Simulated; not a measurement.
# Ca2Sn6, BLYP: a self-consistent calculation at fixed positions

Program: an electronic-structure code (development build), plane waves with its own PAW datasets. The cell is disordered. It was generated, and needn't be a real material.

## Input

Lengths are in Å, energies in eV and positions fractional. Keys for the starting density, mixing and convergence are left out.

```yaml
crystal:
  lattice:
    - [5.682569, -0.994865, -1.832525]
    - [1.595794, 6.005558, -0.66762]
    - [0.025808, 0.762267, 6.14591]
  atoms:
    - { symbol: Ca, position: [0.417881, 0.844643, 0.97083] }
    - { symbol: Ca, position: [0.882726, 0.097286, 0.954263] }
    - { symbol: Sn, position: [0.474753, 0.339618, 0.5074] }
    - { symbol: Sn, position: [0.395488, 0.34757, 0.951109] }
    - { symbol: Sn, position: [0.820462, 0.479684, 0.311508] }
    - { symbol: Sn, position: [0.129541, 0.819966, 0.419476] }
    - { symbol: Sn, position: [0.628407, 0.861782, 0.507975] }
    - { symbol: Sn, position: [0.937763, 0.59177, 0.902601] }
kpoints:
  mp_grid: { grid: [3, 3, 3], shift: [0.5, 0.5, 0.5] }
magnetization:
  spin_polarized: false
scf:
  occupations: { method: fermi_dirac, width: 0.0202 }
  lower_state_search: "off"
hamiltonian:
  pseudopotentials: { kind: paw }
  xc: blyp
basis:
  ecutwfc: 420
```

## Result

- Free energy: -39888.3895 eV per cell, -4986.0487 eV per atom (its zero depends on the PAW datasets)
- Energy extrapolated to zero smearing: -39888.3862 eV per cell
- Valence electrons: 104
- k-points at the start of the run: 14
- Spin: not polarised

Electrons near each atom are the smooth valence density's integral over a sphere (radii in Å: Ca 1.40, Sn 1.40). The spheres may overlap, only waves up to 11 Å⁻¹ are summed, and the values aren't ionic charges.

| Atom | Electrons |
|---|---|
| Ca 1 | 8.52 |
| Ca 2 | 8.54 |
| Sn 3 | 12.23 |
| Sn 4 | 12.37 |
| Sn 5 | 12.35 |
| Sn 6 | 12.27 |
| Sn 7 | 12.37 |
| Sn 8 | 12.35 |

Long-wave Fourier components of the smooth valence density, as its integral over the cell times exp(-iG·r), in electrons:

| h k l | d, Å | Re | Im |
|---|---|---|---|
| 0 1 0 | 6.200 | -11.0 | 7.20 |
| 0 0 1 | 5.866 | -1.54 | -1.38 |
| 1 0 0 | 5.697 | -6.10 | 7.44 |
| 1 0 -1 | 4.957 | 5.14 | 0.60 |
| 1 1 0 | 4.483 | -3.87 | 8.60 |
| 0 1 1 | 4.378 | -1.87 | -5.53 |
| 0 1 -1 | 4.154 | -7.24 | -11.3 |
| 1 1 -1 | 3.999 | 7.28 | 3.52 |
| 1 -1 0 | 3.956 | -2.19 | -16.8 |
| 1 -1 -1 | 3.756 | 6.58 | 2.42 |
| 1 0 1 | 3.557 | 10.8 | -8.60 |
| 1 1 1 | 3.243 | -12.6 | -7.41 |
| 0 2 0 | 3.100 | -1.90 | 24.6 |
| 1 0 -2 | 3.033 | -16.3 | -18.9 |

This state isn't known to be the ground state.
